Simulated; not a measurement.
# NiDy2Ge4Al6, a composed functional: a self-consistent calculation at fixed positions

Program: an electronic-structure code (development build), plane waves with its own PAW datasets. The cell is a known structure type with other elements put in, at an estimated volume. It was generated, and needn't be a real material.

## Input

Lengths are in Å, energies in eV and positions fractional. Keys for the starting density, mixing and convergence are left out.

```yaml
crystal:
  lattice:
    - [2.083897, 3.609414, 0.0]
    - [-2.083897, 3.609414, 0.0]
    - [0.0, -2.406276, 16.951972]
  atoms:
    - { symbol: Ni, position: [0.0, 0.0, 0.0] }
    - { symbol: Dy, position: [0.43376, 0.43386, 0.30138] }
    - { symbol: Dy, position: [0.56624, 0.56614, 0.69862] }
    - { symbol: Ge, position: [0.13494, 0.13494, 0.40482] }
    - { symbol: Ge, position: [0.86506, 0.86506, 0.59518] }
    - { symbol: Ge, position: [0.73418, 0.73408, 0.20244] }
    - { symbol: Ge, position: [0.26582, 0.26592, 0.79756] }
    - { symbol: Al, position: [0.81488, 0.81478, 0.44454] }
    - { symbol: Al, position: [0.18512, 0.18522, 0.55546] }
    - { symbol: Al, position: [0.68186, 0.68176, 0.04548] }
    - { symbol: Al, position: [0.31814, 0.31824, 0.95452] }
    - { symbol: Al, position: [0.0499, 0.0499, 0.1497] }
    - { symbol: Al, position: [0.9501, 0.9501, 0.8503] }
kpoints:
  mp_grid: { grid: [5, 5, 1], shift: [0.0, 0.0, 0.0] }
magnetization:
  spin_polarized: false
scf:
  occupations: { method: fermi_dirac }
  lower_state_search: standard
hamiltonian:
  pseudopotentials: { kind: paw }
  xc: { exchange: r2scan, correlation: pbe }
basis:
  ecutwfc: 500
```

## Result

- Free energy: -47527.2380 eV per cell, -3655.9414 eV per atom (its zero depends on the PAW datasets)
- Energy extrapolated to zero smearing: -47526.8960 eV per cell
- Valence electrons: 132
- k-points at the start of the run: 13
- Spin: not polarised

Electrons near each atom are the smooth valence density's integral over a sphere (radii in Å: Ni 1.38, Dy 1.40, Ge 1.40, Al 1.40). The spheres may overlap, only waves up to 11 Å⁻¹ are summed, and the values aren't ionic charges.

| Atom | Electrons |
|---|---|
| Ni 1 | 17.91 |
| Dy 2 | 17.84 |
| Dy 3 | 17.84 |
| Ge 4 | 13.34 |
| Ge 5 | 13.34 |
| Ge 6 | 13.29 |
| Ge 7 | 13.29 |
| Al 8 | 2.23 |
| Al 9 | 2.23 |
| Al 10 | 2.15 |
| Al 11 | 2.15 |
| Al 12 | 2.16 |
| Al 13 | 2.16 |

Long-wave Fourier components of the smooth valence density, as its integral over the cell times exp(-iG·r), in electrons:

| h k l | d, Å | Re | Im |
|---|---|---|---|
| 0 0 1 | 16.952 | -5.80 | 0.00 |
| 0 0 2 | 8.476 | -18.1 | 0.00 |
| 0 0 3 | 5.651 | 27.9 | 0.00 |
| 0 0 4 | 4.238 | 15.2 | 0.00 |
| 0 1 0 | 3.600 | 2.76 | 0.00 |
| 1 0 0 | 3.600 | 2.78 | 0.00 |
| 1 1 -1 | 3.600 | 2.77 | 0.00 |
| 0 1 -1 | 3.574 | 9.08 | 0.00 |
| 1 0 -1 | 3.574 | 9.10 | 0.00 |
| 1 1 0 | 3.574 | 9.10 | 0.00 |
| 0 1 1 | 3.472 | 11.2 | 0.00 |
| 1 0 1 | 3.472 | 11.2 | 0.00 |
| 1 1 -2 | 3.472 | 11.2 | 0.00 |
| 0 1 -2 | 3.402 | 8.41 | 0.00 |

This state isn't known to be the ground state.
